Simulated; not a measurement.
# Os2Al4, r2SCAN: a self-consistent calculation at fixed positions

Program: an electronic-structure code (development build), plane waves with its own PAW datasets. The cell is a known structure type with other elements put in, at an estimated volume. It was generated, and needn't be a real material.

## Input

Lengths are in Å, energies in eV and positions fractional. Keys for the starting density, mixing and convergence are left out.

```yaml
crystal:
  lattice:
    - [0.0, 4.499756, 0.0]
    - [0.0, -2.249878, 4.151832]
    - [3.912129, 2.249878, 0.0]
  atoms:
    - { symbol: Os, position: [0.0, 0.0, 0.0] }
    - { symbol: Os, position: [0.25, 0.5, 0.5] }
    - { symbol: Al, position: [0.67, 0.0, 0.66] }
    - { symbol: Al, position: [0.33, 0.0, 0.34] }
    - { symbol: Al, position: [0.58, 0.5, 0.84] }
    - { symbol: Al, position: [0.92, 0.5, 0.16] }
kpoints:
  mp_grid: { grid: [5, 4, 5], shift: [0.0, 0.5, 0.0] }
magnetization:
  spin_polarized: false
scf:
  occupations: { method: fermi_dirac }
  lower_state_search: "off"
hamiltonian:
  pseudopotentials: { kind: paw }
  xc: r2scan
basis:
  ecutwfc: 500
```

## Result

- Free energy: -24959.5477 eV per cell, -4159.9246 eV per atom (its zero depends on the PAW datasets)
- Energy extrapolated to zero smearing: -24959.5475 eV per cell
- Valence electrons: 44
- k-points at the start of the run: 30
- Spin: not polarised

Electrons near each atom are the smooth valence density's integral over a sphere (radii in Å: Os 1.40, Al 1.40). The spheres may overlap, only waves up to 11 Å⁻¹ are summed, and the values aren't ionic charges.

| Atom | Electrons |
|---|---|
| Os 1 | 15.43 |
| Os 2 | 15.43 |
| Al 3 | 3.09 |
| Al 4 | 3.09 |
| Al 5 | 3.09 |
| Al 6 | 3.09 |

Long-wave Fourier components of the smooth valence density, as the integral over the cell of the density times exp(-iG·r), in electrons:

| h k l | d, Å | Re | Im |
|---|---|---|---|
| 1 0 0 | 3.531 | 9.70 | -9.70 |
| 1 0 1 | 3.531 | 9.70 | 9.70 |
| 1 -1 0 | 3.531 | 9.70 | 9.70 |
| 1 -1 1 | 3.531 | 9.70 | -9.70 |
| 0 1 1 | 2.847 | 16.4 | 0.00 |
| 0 1 -1 | 2.847 | 16.4 | 0.00 |
| 1 1 0 | 2.257 | 6.31 | 6.31 |
| 1 1 1 | 2.257 | 6.31 | -6.31 |
| 1 -2 0 | 2.257 | 6.31 | -6.31 |
| 1 -2 1 | 2.257 | 6.31 | 6.31 |
| 1 0 2 | 2.178 | 5.90 | -5.90 |
| 1 0 -1 | 2.178 | 5.90 | 5.90 |
| 1 -1 2 | 2.178 | 5.90 | 5.90 |
| 1 -1 -1 | 2.178 | 5.90 | -5.90 |

This state isn't known to be the ground state.
